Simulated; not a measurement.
# Se2CrK, a composed functional: a self-consistent calculation at fixed positions

Program: an electronic-structure code (development build), plane waves with its own PAW datasets. The cell is strained, with displaced atoms. It was generated, and needn't be a real material.

## Input

Lengths are in Å, energies in eV and positions fractional. Keys for the starting density, mixing and convergence are left out.

```yaml
crystal:
  lattice:
    - [0.001572, 3.757958, -0.001818]
    - [3.258353, -1.877618, -0.006618]
    - [-1.067132, 1.882062, -7.337927]
  atoms:
    - { symbol: Se, position: [0.755849, 0.705111, 0.165796] }
    - { symbol: Se, position: [0.254612, 0.223215, 0.812738] }
    - { symbol: Cr, position: [0.50935, 0.033992, 0.008178], spin: 3.0 }
    - { symbol: K, position: [0.997773, 0.511633, 0.493152] }
kpoints:
  mp_grid: { grid: [6, 6, 3], shift: [0, 0, 0] }
magnetization:
  spin_polarized: true
scf:
  occupations: { method: fermi_dirac }
hamiltonian:
  pseudopotentials: { kind: paw }
  xc:
    exchange: pbe
    correlation: pbe
    exx: { coeff: 0.144, omega: 0.312 }
basis:
  ecutwfc: 420
```

## Result

- Free energy: -15858.4942 eV per cell, -3964.6235 eV per atom (its zero depends on the PAW datasets)
- Energy extrapolated to zero smearing: -15858.4939 eV per cell
- Valence electrons: 55
- k-points at the start of the run: 56
- Spin: collinear
- Total spin moment of the cell: about 3.0 μB

Electrons near each atom are the smooth valence density's integral over a sphere (radii in Å: Se 1.40, Cr 1.40, K 1.40). The spheres may overlap, only waves up to 11 Å⁻¹ are summed, and the values aren't ionic charges. The spin moments are the program's own, from other spheres that don't overlap.

| Atom | Electrons | Spin moment, μB |
|---|---|---|
| Se 1 | 15.27 | -0.07 |
| Se 2 | 15.17 | -0.08 |
| Cr 3 | 13.36 | 2.79 |
| K 4 | 7.89 | 0.00 |

Long-wave Fourier components of the smooth valence density, as its integral over the cell times exp(-iG·r), in electrons:

| h k l | d, Å | Re | Im |
|---|---|---|---|
| 0 0 1 | 7.340 | 18.3 | -0.08 |
| 0 0 2 | 3.670 | 1.46 | -2.55 |
| 0 1 0 | 3.226 | 2.91 | -1.95 |
| 1 0 0 | 3.220 | -4.31 | 0.66 |
| 1 -1 1 | 3.219 | 4.39 | -2.01 |
| 1 0 1 | 3.126 | 5.39 | 1.45 |
| 1 -1 0 | 3.122 | 6.99 | -7.69 |
| 0 1 -1 | 3.121 | -5.72 | -5.43 |
| 0 1 1 | 2.810 | 30.8 | 2.73 |
| 1 -1 2 | 2.800 | -27.1 | 0.39 |
| 1 0 -1 | 2.799 | -32.2 | 2.06 |
| 1 0 2 | 2.623 | 11.7 | 3.42 |
| 1 -1 -1 | 2.619 | 5.42 | -4.74 |
| 0 1 -2 | 2.614 | -10.9 | -1.65 |

This state isn't known to be the ground state.
